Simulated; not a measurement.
# Cs4F24Nb4, r2SCAN: a self-consistent calculation at fixed positions

Program: an electronic-structure code (development build), plane waves with its own PAW datasets. The cell is strained, with displaced atoms. It was generated, and needn't be a real material.

## Input

Lengths are in Å, energies in eV and positions fractional. Keys for the starting density, mixing and convergence are left out.

```yaml
crystal:
  lattice:
    - [7.996161, 4.66452, 5.548762]
    - [-8.022837, 4.661388, 5.589938]
    - [-0.008025, -4.639178, 2.764832]
  atoms:
    - { symbol: Cs, position: [0.998131, 0.005159, 0.004749] }
    - { symbol: Cs, position: [0.008797, 0.499358, 0.002228] }
    - { symbol: Cs, position: [0.495143, 0.991139, 0.013404] }
    - { symbol: Cs, position: [0.495533, 0.49988, 0.997001] }
    - { symbol: F, position: [0.098117, 0.286744, 0.29487] }
    - { symbol: F, position: [0.091994, 0.781072, 0.312964] }
    - { symbol: F, position: [0.603709, 0.289874, 0.290675] }
    - { symbol: F, position: [0.598496, 0.788533, 0.329361] }
    - { symbol: F, position: [0.147642, 0.091966, 0.577334] }
    - { symbol: F, position: [0.153041, 0.610347, 0.580914] }
    - { symbol: F, position: [0.649037, 0.105649, 0.573353] }
    - { symbol: F, position: [0.651298, 0.605335, 0.586771] }
    - { symbol: F, position: [0.295209, 0.153415, 0.194172] }
    - { symbol: F, position: [0.298071, 0.660436, 0.210032] }
    - { symbol: F, position: [0.792335, 0.15549, 0.19898] }
    - { symbol: F, position: [0.790173, 0.663447, 0.206499] }
    - { symbol: F, position: [0.403694, 0.212695, 0.682082] }
    - { symbol: F, position: [0.400994, 0.70249, 0.705767] }
    - { symbol: F, position: [0.900341, 0.200326, 0.685619] }
    - { symbol: F, position: [0.894651, 0.713073, 0.703682] }
    - { symbol: F, position: [0.352041, 0.400975, 0.418025] }
    - { symbol: F, position: [0.346743, 0.901118, 0.416645] }
    - { symbol: F, position: [0.847136, 0.391503, 0.418682] }
    - { symbol: F, position: [0.846824, 0.898048, 0.410978] }
    - { symbol: F, position: [0.215925, 0.351931, 0.790987] }
    - { symbol: F, position: [0.207236, 0.848693, 0.797206] }
    - { symbol: F, position: [0.709824, 0.351803, 0.796023] }
    - { symbol: F, position: [0.709583, 0.854064, 0.794196] }
    - { symbol: Nb, position: [0.245527, 0.25515, 0.492205] }
    - { symbol: Nb, position: [0.256038, 0.738422, 0.499936] }
    - { symbol: Nb, position: [0.755308, 0.252412, 0.486558] }
    - { symbol: Nb, position: [0.754355, 0.746469, 0.493687] }
kpoints:
  mp_grid: { grid: [2, 2, 4], shift: [0.0, 0.0, 0.5] }
magnetization:
  spin_polarized: false
scf:
  occupations: { method: fermi_dirac, width: 0.0409 }
  lower_state_search: "off"
hamiltonian:
  pseudopotentials: { kind: paw }
  xc: r2scan
basis:
  ecutwfc: 500
```

## Result

- Free energy: -60470.0343 eV per cell, -1889.6886 eV per atom (its zero depends on the PAW datasets)
- Energy extrapolated to zero smearing: -60470.0343 eV per cell
- Valence electrons: 256
- k-points at the start of the run: 8
- Spin: not polarised

Electrons near each atom are the smooth valence density's integral over a sphere (radii in Å: Cs 1.40, F 0.96, Nb 1.40). The spheres may overlap, only waves up to 11 Å⁻¹ are summed, and the values aren't ionic charges.

| Atom | Electrons |
|---|---|
| Cs 1 | 6.67 |
| Cs 2 | 6.67 |
| Cs 3 | 6.67 |
| Cs 4 | 6.67 |
| F 5 | 6.75 |
| F 6 | 6.70 |
| F 7 | 6.73 |
| F 8 | 6.74 |
| F 9 | 6.67 |
| F 10 | 6.80 |
| F 11 | 6.71 |
| F 12 | 6.74 |
| F 13 | 6.70 |
| F 14 | 6.79 |
| F 15 | 6.75 |
| F 16 | 6.80 |
| F 17 | 6.69 |
| F 18 | 6.74 |
| F 19 | 6.73 |
| F 20 | 6.76 |
| F 21 | 6.72 |
| F 22 | 6.70 |
| F 23 | 6.80 |
| F 24 | 6.73 |
| F 25 | 6.75 |
| F 26 | 6.70 |
| F 27 | 6.71 |
| F 28 | 6.72 |
| Nb 29 | 11.67 |
| Nb 30 | 12.08 |
| Nb 31 | 12.05 |
| Nb 32 | 12.19 |

Long-wave Fourier components of the smooth valence density, as the integral over the cell of the density times exp(-iG·r), in electrons:

| h k l | d, Å | Re | Im |
|---|---|---|---|
| 0 1 0 | 10.708 | -0.39 | 1.03 |
| 1 0 0 | 10.663 | -0.27 | 0.24 |
| 1 -1 0 | 8.009 | 1.08 | 2.49 |
| 1 1 0 | 7.171 | 2.18 | 0.97 |
| 0 2 0 | 5.354 | -64.5 | -1.09 |
| 0 0 1 | 5.332 | -63.6 | -2.49 |
| 2 0 0 | 5.332 | -60.2 | 2.75 |
| 1 0 -1 | 5.017 | -0.86 | -0.55 |
| 0 1 -1 | 5.011 | 2.60 | 0.20 |
| 1 -2 0 | 5.011 | 0.30 | -1.42 |
| 2 -1 0 | 4.997 | 1.69 | 0.82 |
| 1 1 -1 | 4.647 | -0.16 | -1.35 |
| 1 2 0 | 4.587 | -2.20 | -3.28 |
| 2 1 0 | 4.576 | 0.81 | 0.06 |

This state isn't known to be the ground state.
